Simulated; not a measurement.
# Be2O2, PBE: a self-consistent calculation at fixed positions

Program: an electronic-structure code (development build), plane waves with its own PAW datasets. The cell is strained, with displaced atoms. It was generated, and needn't be a real material.

## Input

Lengths are in Å, energies in eV and positions fractional. Keys for the starting density, mixing and convergence are left out.

```yaml
crystal:
  lattice:
    - [1.330803, 2.415389, -0.07764]
    - [-1.329587, 2.414687, -0.026637]
    - [-0.083169, -0.098173, 4.473894]
  atoms:
    - { symbol: Be, position: [0.330147, 0.323272, 0.505835] }
    - { symbol: Be, position: [0.661729, 0.674635, 0.000275] }
    - { symbol: O, position: [0.335547, 0.341184, 0.88442] }
    - { symbol: O, position: [0.657723, 0.685934, 0.374602] }
kpoints:
  mp_grid: { grid: [8, 8, 4], shift: [0.0, 0.0, 0.0] }
magnetization:
  spin_polarized: false
scf:
  occupations: { method: fermi_dirac }
  lower_state_search: "off"
hamiltonian:
  pseudopotentials: { kind: paw }
  xc: pbe
basis:
  ecutwfc: 420
```

## Result

- Free energy: -1326.2807 eV per cell, -331.5702 eV per atom (its zero depends on the PAW datasets)
- Energy extrapolated to zero smearing: -1326.2807 eV per cell
- Valence electrons: 16
- k-points at the start of the run: 132
- Spin: not polarised

Electrons near each atom are the smooth valence density's integral over a sphere (radii in Å: Be 1.31, O 0.95). The spheres may overlap, only waves up to 11 Å⁻¹ are summed, and the values aren't ionic charges.

| Atom | Electrons |
|---|---|
| Be 1 | 4.08 |
| Be 2 | 4.24 |
| O 3 | 5.91 |
| O 4 | 5.91 |

Long-wave Fourier components of the smooth valence density, as the integral over the cell of the density times exp(-iG·r), in electrons:

| h k l | d, Å | Re | Im |
|---|---|---|---|
| 0 0 1 | 4.468 | 0.23 | -0.21 |
| 1 1 0 | 2.413 | -4.18 | 0.24 |
| 0 1 0 | 2.330 | -3.67 | 0.30 |
| 1 0 0 | 2.328 | -4.18 | -0.08 |
| 0 0 2 | 2.234 | 0.79 | 7.09 |
| 1 1 -1 | 2.163 | 4.28 | 3.69 |
| 1 0 -1 | 2.112 | -3.88 | -3.99 |
| 1 1 1 | 2.086 | -3.65 | 4.20 |
| 0 1 1 | 2.076 | 3.50 | -4.18 |
| 0 1 -1 | 2.056 | -4.30 | -3.59 |
| 1 0 1 | 2.021 | 3.63 | -3.51 |
| 1 1 -2 | 1.676 | -0.01 | 2.54 |
| 1 0 -2 | 1.657 | -0.18 | 2.12 |
| 0 1 2 | 1.622 | -0.30 | -2.19 |

This state isn't known to be the ground state.
